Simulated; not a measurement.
# TmS2K, PBE: a self-consistent calculation at fixed positions

Program: an electronic-structure code (development build), plane waves with its own PAW datasets. The cell is a known structure type with other elements put in, then strained and with its atoms displaced. It was generated, and needn't be a real material.

## Input

Lengths are in Å, energies in eV and positions fractional. Keys for the starting density, mixing and convergence are left out.

```yaml
crystal:
  lattice:
    - [4.067921, 0.011368, 0.046158]
    - [-2.024116, 3.520248, -0.001822]
    - [-1.953011, 1.210925, 6.890925]
  atoms:
    - { symbol: Tm, position: [0.038196, 0.951443, 0.043826], spin: 2.0 }
    - { symbol: S, position: [0.257273, 0.697756, 0.803272] }
    - { symbol: S, position: [0.718215, 0.25398, 0.237211] }
    - { symbol: K, position: [0.518728, 0.515857, 0.473108] }
kpoints:
  mp_grid: { grid: [5, 5, 3], shift: [0.0, 0.0, 0.0] }
magnetization:
  spin_polarized: true
scf:
  occupations: { method: fermi_dirac }
hamiltonian:
  pseudopotentials: { kind: paw }
  xc: pbe
basis:
  ecutwfc: 420
```

## Result

- Free energy: -16259.5758 eV per cell, -4064.8940 eV per atom (its zero depends on the PAW datasets)
- Energy extrapolated to zero smearing: -16259.4747 eV per cell
- Valence electrons: 44
- k-points at the start of the run: 38
- Spin: collinear
- Total spin moment of the cell: about 1.9 μB

Electrons near each atom are the smooth valence density's integral over a sphere (radii in Å: Tm 1.40, S 1.32, K 1.40). The spheres may overlap, only waves up to 11 Å⁻¹ are summed, and the values aren't ionic charges. The spin moments are the program's own, from other spheres that don't overlap.

| Atom | Electrons | Spin moment, μB |
|---|---|---|
| Tm 1 | 20.77 | 1.65 |
| S 2 | 5.26 | 0.12 |
| S 3 | 5.50 | 0.05 |
| K 4 | 7.94 | 0.00 |

Long-wave Fourier components of the smooth valence density, as its integral over the cell times exp(-iG·r), in electrons:

| h k l | d, Å | Re | Im |
|---|---|---|---|
| 0 0 1 | 6.905 | 14.6 | -7.21 |
| 1 0 0 | 3.496 | 9.90 | -3.37 |
| 0 1 0 | 3.469 | 9.23 | 5.40 |
| 1 -1 -1 | 3.458 | 11.3 | -3.48 |
| 0 0 2 | 3.453 | 13.8 | -5.44 |
| 0 1 1 | 3.350 | 15.7 | 0.73 |
| 1 -1 0 | 3.342 | 13.6 | -8.29 |
| 1 0 -1 | 3.317 | 15.6 | -2.28 |
| 1 0 1 | 2.953 | 23.5 | -7.64 |
| 0 1 -1 | 2.898 | 22.1 | 8.41 |
| 1 -1 -2 | 2.890 | 24.8 | -0.67 |
| 0 1 2 | 2.701 | 8.79 | -4.49 |
| 1 -1 1 | 2.698 | 3.42 | -11.0 |
| 1 0 -2 | 2.654 | 8.68 | 5.96 |

This state isn't known to be the ground state. An open f shell has many self-consistent states, and a run often ends in a higher one.
